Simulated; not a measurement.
# I5, PBE: a self-consistent calculation at fixed positions

Program: an electronic-structure code (development build), plane waves with its own PAW datasets. The system is an isolated atom, molecule or cluster in a periodic box.

## Input

Lengths are in Å, energies in eV and positions fractional. Keys for the starting density, mixing and convergence are left out.

```yaml
crystal:
  lattice:
    - [11.183931, 0.0, 0.0]
    - [0.0, 11.183931, 0.0]
    - [0.0, 0.0, 11.183931]
  atoms:
    - { symbol: I, position: [0.5, 0.5, 0.5], spin: 0.2 }
    - { symbol: I, position: [0.640094374, 0.640094374, 0.640094374], spin: 0.2 }
    - { symbol: I, position: [0.640094374, 0.359905626, 0.359905626], spin: 0.2 }
    - { symbol: I, position: [0.359905626, 0.640094374, 0.359905626], spin: 0.2 }
    - { symbol: I, position: [0.359905626, 0.359905626, 0.640094374], spin: 0.2 }
kpoints:
  mp_grid: { grid: [1, 1, 1], shift: [0.0, 0.0, 0.0] }
magnetization:
  spin_polarized: true
scf:
  occupations: { method: gaussian, width: 0.019 }
hamiltonian:
  pseudopotentials: { kind: paw }
  xc: pbe
basis:
  ecutwfc: 420
```

## Result

- Free energy: -37561.2987 eV per cell, -7512.2597 eV per atom (its zero depends on the PAW datasets)
- Energy extrapolated to zero smearing: -37561.2914 eV per cell
- Valence electrons: 85
- k-points at the start of the run: 1
- Spin: collinear
- Total spin moment of the cell: about 1.0 μB

Electrons near each atom are the smooth valence density's integral over a sphere (radii in Å: I 1.40). The spheres may overlap, only waves up to 11 Å⁻¹ are summed, and the values aren't ionic charges. The spin moments are the program's own, from other spheres that don't overlap.

| Atom | Electrons | Spin moment, μB |
|---|---|---|
| I 1 | 15.04 | 0.24 |
| I 2 | 15.06 | 0.08 |
| I 3 | 15.06 | 0.08 |
| I 4 | 15.06 | 0.08 |
| I 5 | 15.06 | 0.08 |

Long-wave Fourier components of the smooth valence density, as its integral over the cell times exp(-iG·r), in electrons:

| h k l | d, Å | Re | Im |
|---|---|---|---|
| 0 0 1 | 11.184 | -57.5 | 0.00 |
| 0 1 0 | 11.184 | -57.5 | 0.00 |
| 1 0 0 | 11.184 | -57.5 | 0.00 |
| 0 1 1 | 7.908 | 40.6 | 0.00 |
| 0 1 -1 | 7.908 | 40.6 | 0.00 |
| 1 0 1 | 7.908 | 40.6 | 0.00 |
| 1 0 -1 | 7.908 | 40.6 | 0.00 |
| 1 1 0 | 7.908 | 40.6 | 0.00 |
| 1 -1 0 | 7.908 | 40.6 | 0.00 |
| 1 1 1 | 6.457 | -30.0 | -27.2 |
| 1 1 -1 | 6.457 | -30.0 | 27.2 |
| 1 -1 1 | 6.457 | -30.0 | 27.2 |
| 1 -1 -1 | 6.457 | -30.0 | -27.2 |
| 0 0 2 | 5.592 | 3.36 | 0.00 |

This state isn't known to be the ground state.
